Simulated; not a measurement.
# Rb2O6N2, PBEsol: a self-consistent calculation at fixed positions

Program: an electronic-structure code (development build), plane waves with its own PAW datasets. The cell matches entry 2106532 of the Crystallography Open Database, at 1.027 times its volume per atom.

## Input

Lengths are in Å, energies in eV and positions fractional. Keys for the starting density, mixing and convergence are left out.

```yaml
crystal:
  lattice:
    - [5.717682, 0.0, 0.0]
    - [0.0, 5.227336, 0.0]
    - [0.0, 0.0, 4.840911]
  atoms:
    - { symbol: Rb, position: [0.0, 0.5, 0.6] }
    - { symbol: Rb, position: [0.5, 0.0, 0.4] }
    - { symbol: O, position: [0.0, 0.0, 0.26] }
    - { symbol: O, position: [0.5, 0.5, 0.74] }
    - { symbol: O, position: [0.19, 0.0, 0.87] }
    - { symbol: O, position: [0.81, 0.0, 0.87] }
    - { symbol: O, position: [0.69, 0.5, 0.13] }
    - { symbol: O, position: [0.31, 0.5, 0.13] }
    - { symbol: "N", position: [0.0, 0.0, 0.0] }
    - { symbol: "N", position: [0.5, 0.5, 0.0] }
kpoints:
  mp_grid: { grid: [3, 4, 4], shift: [0.0, 0.5, 0.5] }
magnetization:
  spin_polarized: false
scf:
  occupations: { method: fermi_dirac }
  lower_state_search: "off"
hamiltonian:
  pseudopotentials: { kind: paw }
  xc: pbesol
basis:
  ecutwfc: 420
```

## Result

- Free energy: -10551.5394 eV per cell, -1055.1539 eV per atom (its zero depends on the PAW datasets)
- Energy extrapolated to zero smearing: -10551.5394 eV per cell
- Valence electrons: 64
- k-points at the start of the run: 8
- Spin: not polarised

Electrons near each atom are the smooth valence density's integral over a sphere (radii in Å: Rb 1.40, O 0.95, N 1.02). The spheres may overlap, only waves up to 11 Å⁻¹ are summed, and the values aren't ionic charges.

| Atom | Electrons |
|---|---|
| Rb 1 | 7.46 |
| Rb 2 | 7.46 |
| O 3 | 5.96 |
| O 4 | 5.96 |
| O 5 | 5.96 |
| O 6 | 5.96 |
| O 7 | 5.96 |
| O 8 | 5.96 |
| N 9 | 6.71 |
| N 10 | 6.71 |

Long-wave Fourier components of the smooth valence density, as the integral over the cell of the density times exp(-iG·r), in electrons:

| h k l | d, Å | Re | Im |
|---|---|---|---|
| 0 0 1 | 4.841 | 11.5 | 0.00 |
| 1 1 0 | 3.858 | 13.5 | 0.00 |
| 1 -1 0 | 3.858 | 13.5 | 0.00 |
| 1 0 1 | 3.695 | 0.00 | 1.62 |
| 1 0 -1 | 3.695 | 0.00 | -1.62 |
| 0 1 1 | 3.552 | 0.00 | -1.52 |
| 0 1 -1 | 3.552 | 0.00 | 1.52 |
| 1 1 1 | 3.017 | 16.4 | 0.00 |
| 1 1 -1 | 3.017 | 16.4 | 0.00 |
| 1 -1 1 | 3.017 | 16.4 | 0.00 |
| 1 -1 -1 | 3.017 | 16.4 | 0.00 |
| 2 0 0 | 2.859 | 9.11 | 0.00 |
| 0 2 0 | 2.614 | 36.0 | 0.00 |
| 2 0 1 | 2.462 | -8.35 | 0.00 |

This state isn't known to be the ground state.
